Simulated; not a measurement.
# MnN2C2S2, PBE +U with spin-orbit coupling: a self-consistent calculation at fixed positions

Program: an electronic-structure code (development build), plane waves with its own PAW datasets. The cell is a known structure type with other elements put in, at an estimated volume. It was generated, and needn't be a real material.

## Input

Lengths are in Å, energies in eV and positions fractional. Keys for the starting density, mixing and convergence are left out.

```yaml
crystal:
  lattice:
    - [0.0, 3.713111, 0.0]
    - [5.390295, -1.856556, 0.0]
    - [1.902307, 0.0, -6.03004]
  atoms:
    - { symbol: Mn, position: [0.0, 0.0, 0.0], spin: 4.5, spin_axis: [0.30086, 0.0, -0.95367] }
    - { symbol: "N", position: [0.8675, 0.735, 0.8301] }
    - { symbol: "N", position: [0.1325, 0.265, 0.1699] }
    - { symbol: C, position: [0.7633, 0.5266, 0.7914] }
    - { symbol: C, position: [0.2367, 0.4734, 0.2086] }
    - { symbol: S, position: [0.6222, 0.2444, 0.7457] }
    - { symbol: S, position: [0.3778, 0.7556, 0.2543] }
kpoints:
  mp_grid: { grid: [5, 4, 3], shift: [0.0, 0.5, 0.5] }
magnetization:
  noncollinear: true
  spin_orbit: true
scf:
  occupations: { method: gaussian, width: 0.0236 }
hamiltonian:
  pseudopotentials: { kind: paw_fr }
  xc: pbe
  hubbard:
    projectors: all-electron-ortho-atomic
    sites: [{ species: Mn, l: d, u_eff: 4.85 }]
basis:
  ecutwfc: 420
```

## Result

- Free energy: -6970.8788 eV per cell, -995.8398 eV per atom (its zero depends on the PAW datasets)
- Energy extrapolated to zero smearing: -6970.8788 eV per cell
- Valence electrons: 45
- k-points at the start of the run: 30
- Spin: spinor wavefunctions
- Total spin moment of the cell: about (4.5, 0.0, -2.1) μB

Electrons near each atom are the smooth valence density's integral over a sphere (radii in Å: Mn 1.40, N 1.02, C 1.06, S 1.32). The spheres may overlap, only waves up to 11 Å⁻¹ are summed, and the values aren't ionic charges. The spin moments are the program's own, under a smooth weight round each atom that overlaps its neighbours', so an atom can show some of a neighbour's spin and they needn't add up to the total.

| Atom | Electrons | Spin moment (x, y, z), μB |
|---|---|---|
| Mn 1 | 14.29 | 3.79, 0.00, -1.77 |
| N 2 | 5.26 | 0.17, 0.00, -0.08 |
| N 3 | 5.26 | 0.17, 0.00, -0.08 |
| C 4 | 4.67 | 0.06, 0.00, -0.03 |
| C 5 | 4.67 | 0.06, 0.00, -0.03 |
| S 6 | 5.75 | 0.08, 0.00, -0.04 |
| S 7 | 5.75 | 0.08, 0.00, -0.04 |

Eigenvalues of the Hubbard occupation matrices (spin and orbital together):

- Mn 1 3d: 0.02 0.03 0.03 0.10 0.14 0.97 0.98 0.99 0.99 1.00

Long-wave Fourier components of the smooth valence density, as its integral over the cell times exp(-iG·r), in electrons:

| h k l | d, Å | Re | Im |
|---|---|---|---|
| 0 0 1 | 6.030 | 19.2 | 0.00 |
| 0 1 0 | 5.141 | 6.00 | 0.00 |
| 0 1 1 | 4.666 | 10.5 | 0.00 |
| 1 0 0 | 3.492 | 12.0 | 0.00 |
| 1 -1 0 | 3.492 | 12.0 | 0.00 |
| 0 1 -1 | 3.435 | 10.4 | 0.00 |
| 1 0 1 | 3.166 | 0.12 | 0.00 |
| 1 -1 -1 | 3.166 | 0.12 | 0.00 |
| 0 1 2 | 3.029 | 8.00 | 0.00 |
| 0 0 2 | 3.015 | -2.21 | 0.00 |
| 1 -1 1 | 2.896 | 24.0 | 0.00 |
| 1 0 -1 | 2.896 | 24.0 | 0.00 |
| 0 2 1 | 2.672 | 10.3 | 0.00 |
| 0 2 0 | 2.570 | 2.93 | 0.00 |

This state isn't known to be the ground state.
